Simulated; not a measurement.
# Sr12S11, r2SCAN: a self-consistent calculation at fixed positions

Program: an electronic-structure code (development build), plane waves with its own PAW datasets. The cell is a crystal's, with a point defect. It was generated, and needn't be a real material.

## Input

Lengths are in Å, energies in eV and positions fractional. Keys for the starting density, mixing and convergence are left out.

```yaml
crystal:
  lattice:
    - [0.0, 5.98296138, 5.98296138]
    - [5.98296138, 0.0, 5.98296138]
    - [8.97444207, 8.97444207, 0.0]
  atoms:
    - { symbol: Sr, position: [0.0, 0.0, 0.0] }
    - { symbol: Sr, position: [0.0, 0.0, 0.333333333] }
    - { symbol: Sr, position: [0.001619309, 0.001619309, 0.665587128], spin: 0.1667 }
    - { symbol: Sr, position: [0.001619309, 0.498380691, 0.001079539], spin: 0.1667 }
    - { symbol: Sr, position: [0.0, 0.5, 0.333333333] }
    - { symbol: Sr, position: [0.001619309, 0.498380691, 0.665587128], spin: 0.1667 }
    - { symbol: Sr, position: [0.498380691, 0.001619309, 0.001079539], spin: 0.1667 }
    - { symbol: Sr, position: [0.5, 0.0, 0.333333333] }
    - { symbol: Sr, position: [0.498380691, 0.001619309, 0.665587128], spin: 0.1667 }
    - { symbol: Sr, position: [0.498380691, 0.498380691, 0.001079539], spin: 0.1667 }
    - { symbol: Sr, position: [0.5, 0.5, 0.333333333] }
    - { symbol: Sr, position: [0.5, 0.5, 0.666666667] }
    - { symbol: S, position: [0.25, 0.25, 0.166666667] }
    - { symbol: S, position: [0.25, 0.25, 0.5] }
    - { symbol: S, position: [0.25, 0.25, 0.833333333] }
    - { symbol: S, position: [0.25, 0.75, 0.166666667] }
    - { symbol: S, position: [0.25, 0.75, 0.5] }
    - { symbol: S, position: [0.25, 0.75, 0.833333333] }
    - { symbol: S, position: [0.75, 0.25, 0.166666667] }
    - { symbol: S, position: [0.75, 0.25, 0.5] }
    - { symbol: S, position: [0.75, 0.25, 0.833333333] }
    - { symbol: S, position: [0.75, 0.75, 0.166666667] }
    - { symbol: S, position: [0.75, 0.75, 0.5] }
kpoints:
  mp_grid: { grid: [3, 3, 2], shift: [0.0, 0.0, 0.5] }
magnetization:
  spin_polarized: true
scf:
  occupations: { method: fermi_dirac, width: 0.0589 }
hamiltonian:
  pseudopotentials: { kind: paw }
  xc: r2scan
basis:
  ecutwfc: 500
total_charge: 1
```

## Result

- Free energy: -52687.2053 eV per cell, -2290.7481 eV per atom (its zero depends on the PAW datasets)
- Energy extrapolated to zero smearing: -52687.2053 eV per cell
- Valence electrons: 185
- k-points at the start of the run: 6
- Spin: collinear
- Total spin moment of the cell: about 1.0 μB

Electrons near each atom are the smooth valence density's integral over a sphere (radii in Å: Sr 1.40, S 1.32). The spheres may overlap, only waves up to 11 Å⁻¹ are summed, and the values aren't ionic charges. The spin moments are the program's own, from other spheres that don't overlap.

| Atom | Electrons | Spin moment, μB |
|---|---|---|
| Sr 1 | 8.03 | 0.00 |
| Sr 2 | 8.02 | 0.00 |
| Sr 3 | 8.01 | 0.02 |
| Sr 4 | 8.01 | 0.02 |
| Sr 5 | 8.02 | 0.00 |
| Sr 6 | 8.01 | 0.02 |
| Sr 7 | 8.01 | 0.02 |
| Sr 8 | 8.02 | 0.00 |
| Sr 9 | 8.01 | 0.02 |
| Sr 10 | 8.01 | 0.02 |
| Sr 11 | 8.02 | 0.00 |
| Sr 12 | 8.03 | 0.00 |
| S 13 | 5.40 | 0.01 |
| S 14 | 5.40 | 0.01 |
| S 15 | 5.39 | 0.01 |
| S 16 | 5.39 | 0.01 |
| S 17 | 5.39 | 0.01 |
| S 18 | 5.39 | 0.01 |
| S 19 | 5.39 | 0.01 |
| S 20 | 5.39 | 0.01 |
| S 21 | 5.39 | 0.01 |
| S 22 | 5.39 | 0.01 |
| S 23 | 5.39 | 0.01 |

Long-wave Fourier components of the smooth valence density, as its integral over the cell times exp(-iG·r), in electrons:

| h k l | d, Å | Re | Im |
|---|---|---|---|
| 0 0 1 | 10.363 | -3.08 | -5.33 |
| 1 1 1 | 7.328 | 2.93 | 5.09 |
| 0 1 1 | 6.909 | 4.86 | -2.81 |
| 1 0 1 | 6.909 | 4.86 | -2.81 |
| 0 1 0 | 6.909 | 0.00 | -5.89 |
| 1 0 0 | 6.909 | 0.00 | -5.89 |
| 1 1 0 | 5.983 | 5.21 | 0.00 |
| 1 1 2 | 5.983 | -2.80 | 4.85 |
| 0 0 2 | 5.181 | 2.69 | -4.66 |
| 0 1 2 | 5.027 | 4.05 | 2.34 |
| 0 1 -1 | 5.027 | -4.31 | -2.49 |
| 1 0 2 | 5.027 | 4.05 | 2.34 |
| 1 0 -1 | 5.027 | -4.31 | -2.49 |
| 1 1 -1 | 4.231 | 2.02 | -3.51 |

This state isn't known to be the ground state.
